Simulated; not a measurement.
# Pd2TbSi2, r2SCAN: a self-consistent calculation at fixed positions

Program: an electronic-structure code (development build), plane waves with its own PAW datasets. The cell is a known structure type with other elements put in, at an estimated volume. It was generated, and needn't be a real material.

## Input

Lengths are in Å, energies in eV and positions fractional. Keys for the starting density, mixing and convergence are left out.

```yaml
crystal:
  lattice:
    - [0.0, 4.11737962, 0.0]
    - [4.11737962, 0.0, 0.0]
    - [2.0586903, 2.0586903, -4.87563668]
  atoms:
    - { symbol: Pd, position: [0.75, 0.25, 0.5], spin: 1.0 }
    - { symbol: Pd, position: [0.25, 0.75, 0.5], spin: 1.0 }
    - { symbol: Tb, position: [0.0, 0.0, 0.0], spin: 6.0 }
    - { symbol: Si, position: [0.38, 0.38, 0.24], spin: 0.0 }
    - { symbol: Si, position: [0.62, 0.62, 0.76], spin: 0.0 }
kpoints:
  mp_grid: { grid: [5, 5, 4], shift: [0.5, 0.5, 0.5] }
magnetization:
  spin_polarized: true
scf:
  occupations: { method: fermi_dirac, width: 0.0539 }
hamiltonian:
  pseudopotentials: { kind: paw }
  xc: r2scan
basis:
  ecutwfc: 500
```

## Result

- Free energy: -25211.3062 eV per cell, -5042.2612 eV per atom (its zero depends on the PAW datasets)
- Energy extrapolated to zero smearing: -25211.2895 eV per cell
- Valence electrons: 63
- k-points at the start of the run: 50 (the crystal's symmetry wasn't imposed)
- Spin: collinear
- Total spin moment of the cell: about 6.2 μB

Electrons near each atom are the smooth valence density's integral over a sphere (radii in Å: Pd 1.40, Tb 1.40, Si 1.40). The spheres may overlap, only waves up to 11 Å⁻¹ are summed, and the values aren't ionic charges. The spin moments are the program's own, from other spheres that don't overlap.

| Atom | Electrons | Spin moment, μB |
|---|---|---|
| Pd 1 | 17.69 | 0.03 |
| Pd 2 | 17.69 | 0.03 |
| Tb 3 | 16.68 | 6.04 |
| Si 4 | 3.83 | -0.01 |
| Si 5 | 3.83 | -0.01 |

Long-wave Fourier components of the smooth valence density, as its integral over the cell times exp(-iG·r), in electrons:

| h k l | d, Å | Re | Im |
|---|---|---|---|
| 0 0 1 | 4.876 | -14.7 | 0.00 |
| 0 1 1 | 3.793 | 10.8 | 0.00 |
| 1 0 1 | 3.793 | 10.8 | 0.00 |
| 0 1 0 | 3.793 | 10.8 | 0.00 |
| 1 0 0 | 3.793 | 10.8 | 0.00 |
| 1 -1 0 | 2.911 | -9.66 | 0.00 |
| 1 1 1 | 2.911 | -9.67 | 0.00 |
| 0 1 2 | 2.551 | 10.7 | 0.00 |
| 1 0 2 | 2.551 | 10.7 | 0.00 |
| 0 1 -1 | 2.551 | 10.7 | 0.00 |
| 1 0 -1 | 2.551 | 10.7 | 0.00 |
| 1 1 2 | 2.500 | 29.5 | 0.00 |
| 1 -1 1 | 2.500 | 29.5 | 0.00 |
| 1 -1 -1 | 2.500 | 29.5 | 0.00 |

This state isn't known to be the ground state. An open f shell has many self-consistent states, and a run often ends in a higher one.
